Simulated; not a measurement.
# LiGa17N18, PBE: a self-consistent calculation at fixed positions

Program: an electronic-structure code (development build), plane waves with its own PAW datasets. The cell is a crystal's, with a point defect. It was generated, and needn't be a real material.

## Input

Lengths are in Å, energies in eV and positions fractional. Keys for the starting density, mixing and convergence are left out.

```yaml
crystal:
  lattice:
    - [9.48372823, 0.0, 0.0]
    - [-4.74186411, 8.21314957, 0.0]
    - [0.0, 0.0, 5.10540703]
  atoms:
    - { symbol: Li, position: [0.111111111, 0.888888889, 0.0] }
    - { symbol: Ga, position: [0.111111111, 0.222222222, 0.0] }
    - { symbol: Ga, position: [0.111111111, 0.555555556, 0.0] }
    - { symbol: Ga, position: [0.444444444, 0.888888889, 0.0] }
    - { symbol: Ga, position: [0.444444444, 0.222222222, 0.0] }
    - { symbol: Ga, position: [0.444444444, 0.555555556, 0.0] }
    - { symbol: Ga, position: [0.777777778, 0.888888889, 0.0] }
    - { symbol: Ga, position: [0.777777778, 0.222222222, 0.0] }
    - { symbol: Ga, position: [0.777777778, 0.555555556, 0.0] }
    - { symbol: Ga, position: [0.222222222, 0.777777778, 0.5] }
    - { symbol: Ga, position: [0.222222222, 0.111111111, 0.5] }
    - { symbol: Ga, position: [0.222222222, 0.444444444, 0.5] }
    - { symbol: Ga, position: [0.555555556, 0.777777778, 0.5] }
    - { symbol: Ga, position: [0.555555556, 0.111111111, 0.5] }
    - { symbol: Ga, position: [0.555555556, 0.444444444, 0.5] }
    - { symbol: Ga, position: [0.888888889, 0.777777778, 0.5] }
    - { symbol: Ga, position: [0.888888889, 0.111111111, 0.5] }
    - { symbol: Ga, position: [0.888888889, 0.444444444, 0.5] }
    - { symbol: "N", position: [0.111111111, 0.888888889, 0.379], spin: 0.5 }
    - { symbol: "N", position: [0.111111111, 0.222222222, 0.379] }
    - { symbol: "N", position: [0.111111111, 0.555555556, 0.379] }
    - { symbol: "N", position: [0.444444444, 0.888888889, 0.379] }
    - { symbol: "N", position: [0.444444444, 0.222222222, 0.379] }
    - { symbol: "N", position: [0.444444444, 0.555555556, 0.379] }
    - { symbol: "N", position: [0.777777778, 0.888888889, 0.379] }
    - { symbol: "N", position: [0.777777778, 0.222222222, 0.379] }
    - { symbol: "N", position: [0.777777778, 0.555555556, 0.379] }
    - { symbol: "N", position: [0.222222222, 0.777777778, 0.879], spin: 0.5 }
    - { symbol: "N", position: [0.222222222, 0.111111111, 0.879], spin: 0.5 }
    - { symbol: "N", position: [0.222222222, 0.444444444, 0.879] }
    - { symbol: "N", position: [0.555555556, 0.777777778, 0.879] }
    - { symbol: "N", position: [0.555555556, 0.111111111, 0.879] }
    - { symbol: "N", position: [0.555555556, 0.444444444, 0.879] }
    - { symbol: "N", position: [0.888888889, 0.777777778, 0.879], spin: 0.5 }
    - { symbol: "N", position: [0.888888889, 0.111111111, 0.879] }
    - { symbol: "N", position: [0.888888889, 0.444444444, 0.879] }
kpoints:
  mp_grid: { grid: [3, 3, 4], shift: [0.0, 0.0, 0.0] }
magnetization:
  spin_polarized: true
scf:
  occupations: { method: fermi_dirac }
hamiltonian:
  pseudopotentials: { kind: paw }
  xc: pbe
basis:
  ecutwfc: 420
```

## Result

- Free energy: -71439.7693 eV per cell, -1984.4380 eV per atom (its zero depends on the PAW datasets)
- Energy extrapolated to zero smearing: -71439.6487 eV per cell
- Valence electrons: 314
- k-points at the start of the run: 10
- Spin: collinear

Electrons near each atom are the smooth valence density's integral over a sphere (radii in Å: Li 1.40, Ga 1.40, N 1.02). The spheres may overlap, only waves up to 11 Å⁻¹ are summed, and the values aren't ionic charges. The spin moments are the program's own, from other spheres that don't overlap.

| Atom | Electrons | Spin moment, μB |
|---|---|---|
| Li 1 | 4.13 | 0.01 |
| Ga 2 | 13.11 | 0.00 |
| Ga 3 | 13.11 | 0.00 |
| Ga 4 | 13.11 | 0.00 |
| Ga 5 | 13.11 | 0.00 |
| Ga 6 | 13.12 | 0.00 |
| Ga 7 | 13.11 | 0.00 |
| Ga 8 | 13.13 | 0.00 |
| Ga 9 | 13.11 | 0.00 |
| Ga 10 | 13.09 | 0.00 |
| Ga 11 | 13.09 | 0.00 |
| Ga 12 | 13.12 | 0.00 |
| Ga 13 | 13.12 | 0.00 |
| Ga 14 | 13.12 | 0.00 |
| Ga 15 | 13.12 | 0.00 |
| Ga 16 | 13.09 | 0.00 |
| Ga 17 | 13.12 | 0.00 |
| Ga 18 | 13.12 | 0.00 |
| N 19 | 4.90 | 0.12 |
| N 20 | 5.05 | 0.00 |
| N 21 | 5.05 | 0.00 |
| N 22 | 5.05 | 0.00 |
| N 23 | 5.05 | 0.00 |
| N 24 | 5.05 | 0.00 |
| N 25 | 5.05 | 0.00 |
| N 26 | 5.05 | 0.00 |
| N 27 | 5.05 | 0.00 |
| N 28 | 4.91 | 0.06 |
| N 29 | 4.91 | 0.06 |
| N 30 | 5.04 | 0.01 |
| N 31 | 5.04 | 0.01 |
| N 32 | 5.05 | 0.00 |
| N 33 | 5.04 | 0.01 |
| N 34 | 4.91 | 0.06 |
| N 35 | 5.05 | 0.00 |
| N 36 | 5.05 | 0.00 |

Long-wave Fourier components of the smooth valence density, as its integral over the cell times exp(-iG·r), in electrons:

| h k l | d, Å | Re | Im |
|---|---|---|---|
| 0 1 0 | 8.213 | -7.14 | -5.99 |
| 1 0 0 | 8.213 | -7.14 | 5.99 |
| 1 -1 0 | 8.213 | -1.62 | 9.18 |
| 0 0 1 | 5.105 | -8.58 | 0.05 |
| 1 1 0 | 4.742 | -8.45 | 0.00 |
| 1 -2 0 | 4.742 | 4.22 | 7.32 |
| 2 -1 0 | 4.742 | 4.22 | 7.32 |
| 0 1 1 | 4.336 | -6.30 | -5.26 |
| 0 1 -1 | 4.336 | -6.26 | -5.29 |
| 1 0 1 | 4.336 | -6.26 | 5.29 |
| 1 0 -1 | 4.336 | -6.30 | 5.26 |
| 1 -1 1 | 4.336 | -1.41 | 8.09 |
| 1 -1 -1 | 4.336 | -1.45 | 8.07 |
| 0 2 0 | 4.107 | -1.45 | -7.98 |

This state isn't known to be the ground state.
